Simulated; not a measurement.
# S4Ca2Ti2, r2SCAN +U: a self-consistent calculation at fixed positions

Program: an electronic-structure code (development build), plane waves with its own PAW datasets. The cell is a known structure type with other elements put in, at an estimated volume. It was generated, and needn't be a real material.

## Input

Lengths are in Å, energies in eV and positions fractional. Keys for the starting density, mixing and convergence are left out.

```yaml
crystal:
  lattice:
    - [0.0, 0.0, 5.57310494]
    - [6.45035308, 0.0, 0.0]
    - [3.22517654, 5.5885864, -2.78655297]
  atoms:
    - { symbol: S, position: [0.865, 0.085, 0.23] }
    - { symbol: S, position: [0.635, 0.915, 0.77] }
    - { symbol: S, position: [0.135, 0.315, 0.77] }
    - { symbol: S, position: [0.365, 0.685, 0.23] }
    - { symbol: Ca, position: [0.28, 0.72, 0.56] }
    - { symbol: Ca, position: [0.72, 0.28, 0.44] }
    - { symbol: Ti, position: [0.0, 0.0, 0.0] }
    - { symbol: Ti, position: [0.5, 0.0, 0.0] }
kpoints:
  mp_grid: { grid: [4, 3, 3], shift: [0.0, 0.0, 0.0] }
magnetization:
  spin_polarized: true
scf:
  occupations: { method: fermi_dirac }
hamiltonian:
  pseudopotentials: { kind: paw }
  xc: r2scan
  hubbard:
    projectors: all-electron-ortho-atomic
    sites: [{ species: Ti, l: d, u_eff: 5.81 }]
basis:
  ecutwfc: 500
```

## Result

- Free energy: -12279.9631 eV per cell, -1534.9954 eV per atom (its zero depends on the PAW datasets)
- Energy extrapolated to zero smearing: -12279.9631 eV per cell
- Valence electrons: 68
- k-points at the start of the run: 19 (the crystal's symmetry wasn't imposed)
- Spin: collinear
- Total spin moment of the cell: about 0.0 μB

Electrons near each atom are the smooth valence density's integral over a sphere (radii in Å: S 1.32, Ca 1.40, Ti 1.40). The spheres may overlap, only waves up to 11 Å⁻¹ are summed, and the values aren't ionic charges. The spin moments are the program's own, from other spheres that don't overlap.

| Atom | Electrons | Spin moment, μB |
|---|---|---|
| S 1 | 5.66 | 0.00 |
| S 2 | 5.66 | 0.00 |
| S 3 | 5.66 | 0.00 |
| S 4 | 5.66 | 0.00 |
| Ca 5 | 8.53 | 0.00 |
| Ca 6 | 8.53 | 0.00 |
| Ti 7 | 11.41 | -1.32 |
| Ti 8 | 11.38 | 1.35 |

Long-wave Fourier components of the smooth valence density, as its integral over the cell times exp(-iG·r), in electrons:

| h k l | d, Å | Re | Im |
|---|---|---|---|
| 0 0 1 | 5.589 | 7.68 | 0.00 |
| 0 1 0 | 5.587 | 21.7 | 0.00 |
| 0 1 1 | 5.587 | 21.7 | 0.00 |
| 1 0 -1 | 4.987 | -2.77 | 0.00 |
| 1 0 0 | 4.987 | -2.77 | 0.00 |
| 1 1 0 | 4.217 | 13.9 | 0.00 |
| 1 -1 -1 | 4.217 | 13.9 | 0.00 |
| 1 1 -1 | 3.366 | -11.4 | 12.6 |
| 1 -1 -2 | 3.366 | -11.4 | -12.6 |
| 1 1 1 | 3.366 | -11.4 | -12.6 |
| 1 -1 0 | 3.366 | -11.4 | 12.6 |
| 0 1 2 | 3.226 | 19.5 | 0.00 |
| 0 1 -1 | 3.226 | 19.5 | 0.00 |
| 0 2 1 | 3.225 | 17.7 | 0.00 |

This state isn't known to be the ground state.
